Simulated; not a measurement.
# Sn2S4, r2SCANh: a self-consistent calculation at fixed positions

Program: an electronic-structure code (development build), plane waves with its own PAW datasets. The cell is a known structure type with other elements put in, at an estimated volume, with no exact symmetry. It was generated, and needn't be a real material.

## Input

Lengths are in Å, energies in eV and positions fractional. Keys for the starting density, mixing and convergence are left out.

```yaml
crystal:
  lattice:
    - [5.40454527, 2.99666697, 0.05210825]
    - [-1.88037846, 3.1332626, -0.01290222]
    - [3.69209238, -0.06239048, 5.34749061]
  atoms:
    - { symbol: Sn, position: [0.967468, 0.975323, 0.030242] }
    - { symbol: Sn, position: [0.532978, 0.397138, 0.968255] }
    - { symbol: S, position: [0.197879, 0.106312, 0.268751] }
    - { symbol: S, position: [0.718218, 0.523176, 0.284543] }
    - { symbol: S, position: [0.31697, 0.324448, 0.717513] }
    - { symbol: S, position: [0.820324, 0.818312, 0.722144] }
kpoints:
  mp_grid: { grid: [2, 4, 2], shift: [0, 0, 0] }
magnetization:
  spin_polarized: false
scf:
  occupations: { method: fermi_dirac, width: 0.0742 }
hamiltonian:
  pseudopotentials: { kind: paw }
  xc: r2scanh
basis:
  ecutwfc: 500
```

## Result

The hybrid ran on the mesh above. Its free energy and density were then corrected to a 4×5×4 mesh, by adding the change that an r2SCAN run showed between the two meshes.

- Free energy: -15701.0159 eV per cell, -2616.8360 eV per atom (its zero depends on the PAW datasets)
- Valence electrons: 52
- k-points at the start of the run: 12
- Spin: not polarised

Electrons near each atom are the smooth valence density's integral over a sphere (radii in Å: Sn 1.40, S 1.32). The spheres may overlap, only waves up to 11 Å⁻¹ are summed, and the values aren't ionic charges.

| Atom | Electrons |
|---|---|
| Sn 1 | 12.44 |
| Sn 2 | 12.28 |
| S 3 | 5.35 |
| S 4 | 5.53 |
| S 5 | 5.31 |
| S 6 | 5.46 |

Long-wave Fourier components of the smooth valence density, as the integral over the cell of the density times exp(-iG·r), in electrons:

| h k l | d, Å | Re | Im |
|---|---|---|---|
| 1 0 1 | 5.379 | 0.20 | -0.60 |
| 0 0 1 | 5.314 | 18.9 | 0.07 |
| 1 0 0 | 5.301 | 0.65 | 4.54 |
| 0 1 -1 | 3.461 | 2.44 | -1.20 |
| 0 1 0 | 3.447 | 0.93 | -5.53 |
| 1 -1 1 | 3.192 | 9.15 | -3.22 |
| 1 1 0 | 3.098 | 11.0 | 5.30 |
| 1 0 2 | 3.096 | -1.08 | -2.97 |
| 2 0 1 | 3.088 | 10.8 | 0.80 |
| 1 0 -1 | 3.051 | 0.03 | 6.58 |
| 1 -1 2 | 2.754 | 8.16 | -3.48 |
| 1 -1 0 | 2.719 | 19.2 | -8.40 |
| 2 0 2 | 2.690 | 22.5 | -1.08 |
| 1 1 1 | 2.679 | 6.29 | 3.60 |

This state isn't known to be the ground state.
